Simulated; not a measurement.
# O3Ag8, a composed functional: a self-consistent calculation at fixed positions

Program: an electronic-structure code (development build), plane waves with its own PAW datasets. The system is an isolated atom, molecule or cluster in a periodic box.

## Input

Lengths are in Å, energies in eV and positions fractional. Keys for the starting density, mixing and convergence are left out.

```yaml
crystal:
  lattice:
    - [16.859336, 0.0, 0.0]
    - [0.0, 16.254176, 0.0]
    - [0.0, 0.0, 17.052974]
  atoms:
    - { symbol: O, position: [0.514985483, 0.524771365, 0.347702688] }
    - { symbol: Ag, position: [0.351696227, 0.559487962, 0.445124457] }
    - { symbol: Ag, position: [0.498984562, 0.635209766, 0.394268157] }
    - { symbol: O, position: [0.637338237, 0.395165492, 0.510234881] }
    - { symbol: Ag, position: [0.648303773, 0.479881795, 0.598296107] }
    - { symbol: Ag, position: [0.645994745, 0.59843835, 0.468912006] }
    - { symbol: Ag, position: [0.486208785, 0.591717913, 0.586399834] }
    - { symbol: O, position: [0.404084044, 0.364790234, 0.491281096] }
    - { symbol: Ag, position: [0.356647512, 0.436030316, 0.576839653] }
    - { symbol: Ag, position: [0.505109738, 0.400051234, 0.652297312] }
    - { symbol: Ag, position: [0.512520304, 0.456835842, 0.47184136] }
kpoints:
  mp_grid: { grid: [1, 1, 1], shift: [0.0, 0.0, 0.0] }
magnetization:
  spin_polarized: false
scf:
  occupations: { method: fermi_dirac }
  lower_state_search: "off"
hamiltonian:
  pseudopotentials: { kind: paw }
  xc: { exchange: r2scan, correlation: pbesol }
basis:
  ecutwfc: 500
```

## Result

- Free energy: -62587.0841 eV per cell, -5689.7349 eV per atom (its zero depends on the PAW datasets)
- Energy extrapolated to zero smearing: -62586.9309 eV per cell
- Valence electrons: 170
- k-points at the start of the run: 1
- Spin: not polarised

Electrons near each atom are the smooth valence density's integral over a sphere (radii in Å: O 0.95, Ag 1.40). The spheres may overlap, only waves up to 11 Å⁻¹ are summed, and the values aren't ionic charges.

| Atom | Electrons |
|---|---|
| O 1 | 5.44 |
| Ag 2 | 17.79 |
| Ag 3 | 18.04 |
| O 4 | 5.41 |
| Ag 5 | 17.98 |
| Ag 6 | 17.80 |
| Ag 7 | 17.82 |
| O 8 | 5.42 |
| Ag 9 | 17.99 |
| Ag 10 | 17.80 |
| Ag 11 | 17.85 |

Long-wave Fourier components of the smooth valence density, as its integral over the cell times exp(-iG·r), in electrons:

| h k l | d, Å | Re | Im |
|---|---|---|---|
| 0 0 1 | 17.053 | -143 | 14.5 |
| 1 0 0 | 16.859 | -135 | 2.33 |
| 0 1 0 | 16.254 | -144 | 8.53 |
| 1 0 1 | 11.989 | 108 | -12.1 |
| 1 0 -1 | 11.989 | 115 | 9.06 |
| 0 1 1 | 11.766 | 142 | -23.2 |
| 0 1 -1 | 11.766 | 101 | 5.40 |
| 1 1 0 | 11.701 | 108 | -9.40 |
| 1 -1 0 | 11.701 | 118 | 5.40 |
| 1 1 1 | 9.649 | -102 | 18.3 |
| 1 1 -1 | 9.649 | -75.8 | -0.98 |
| 1 -1 1 | 9.649 | -77.9 | 4.56 |
| 1 -1 -1 | 9.649 | -120 | -17.4 |
| 0 0 2 | 8.527 | 79.9 | -17.1 |

This state isn't known to be the ground state.
